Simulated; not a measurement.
# V2Cl2O2, PBE: a self-consistent calculation at fixed positions

Program: an electronic-structure code (development build), plane waves with its own PAW datasets. The cell is strained, with displaced atoms. It was generated, and needn't be a real material.

## Input

Lengths are in Å, energies in eV and positions fractional. Keys for the starting density, mixing and convergence are left out.

```yaml
crystal:
  lattice:
    - [3.739078, -0.070769, -0.137707]
    - [-0.061782, 3.208549, 0.051537]
    - [-0.288166, 0.123532, 7.999391]
  atoms:
    - { symbol: V, position: [0.926427, 0.490627, 0.11727] }
    - { symbol: V, position: [0.467858, 0.027046, 0.872205] }
    - { symbol: Cl, position: [0.987535, 0.950233, 0.34205] }
    - { symbol: Cl, position: [0.542153, 0.485848, 0.649282] }
    - { symbol: O, position: [0.99913, 0.980904, 0.943772] }
    - { symbol: O, position: [0.483144, 0.522616, 0.026149] }
kpoints:
  mp_grid: { grid: [5, 6, 3], shift: [0.0, 0.0, 0.5] }
magnetization:
  spin_polarized: false
scf:
  occupations: { method: fermi_dirac }
  lower_state_search: "off"
hamiltonian:
  pseudopotentials: { kind: paw }
  xc: pbe
basis:
  ecutwfc: 420
```

## Result

- Free energy: -9122.9026 eV per cell, -1520.4838 eV per atom (its zero depends on the PAW datasets)
- Energy extrapolated to zero smearing: -9122.7797 eV per cell
- Valence electrons: 52
- k-points at the start of the run: 46
- Spin: not polarised

Electrons near each atom are the smooth valence density's integral over a sphere (radii in Å: V 1.40, Cl 1.28, O 0.95). The spheres may overlap, only waves up to 11 Å⁻¹ are summed, and the values aren't ionic charges.

| Atom | Electrons |
|---|---|
| V 1 | 12.71 |
| V 2 | 12.74 |
| Cl 3 | 6.23 |
| Cl 4 | 6.24 |
| O 5 | 5.73 |
| O 6 | 5.80 |

Long-wave Fourier components of the smooth valence density, as its integral over the cell times exp(-iG·r), in electrons:

| h k l | d, Å | Re | Im |
|---|---|---|---|
| 0 0 1 | 7.981 | 21.0 | 1.44 |
| 0 0 2 | 3.990 | 5.95 | 1.52 |
| 1 0 0 | 3.730 | -0.62 | 3.40 |
| 1 0 -1 | 3.476 | -3.58 | 16.6 |
| 1 0 1 | 3.289 | 3.03 | -14.9 |
| 0 1 0 | 3.206 | -0.27 | 0.08 |
| 0 1 1 | 3.006 | 1.38 | 7.37 |
| 0 1 -1 | 2.945 | -2.15 | -8.52 |
| 1 0 -2 | 2.828 | -5.72 | 4.45 |
| 0 0 3 | 2.660 | 1.19 | 1.10 |
| 1 0 2 | 2.632 | 5.04 | -5.35 |
| 0 1 2 | 2.536 | -2.17 | 23.5 |
| 1 -1 0 | 2.476 | -0.84 | -6.39 |
| 0 1 -2 | 2.464 | -1.59 | -21.6 |

This state isn't known to be the ground state.
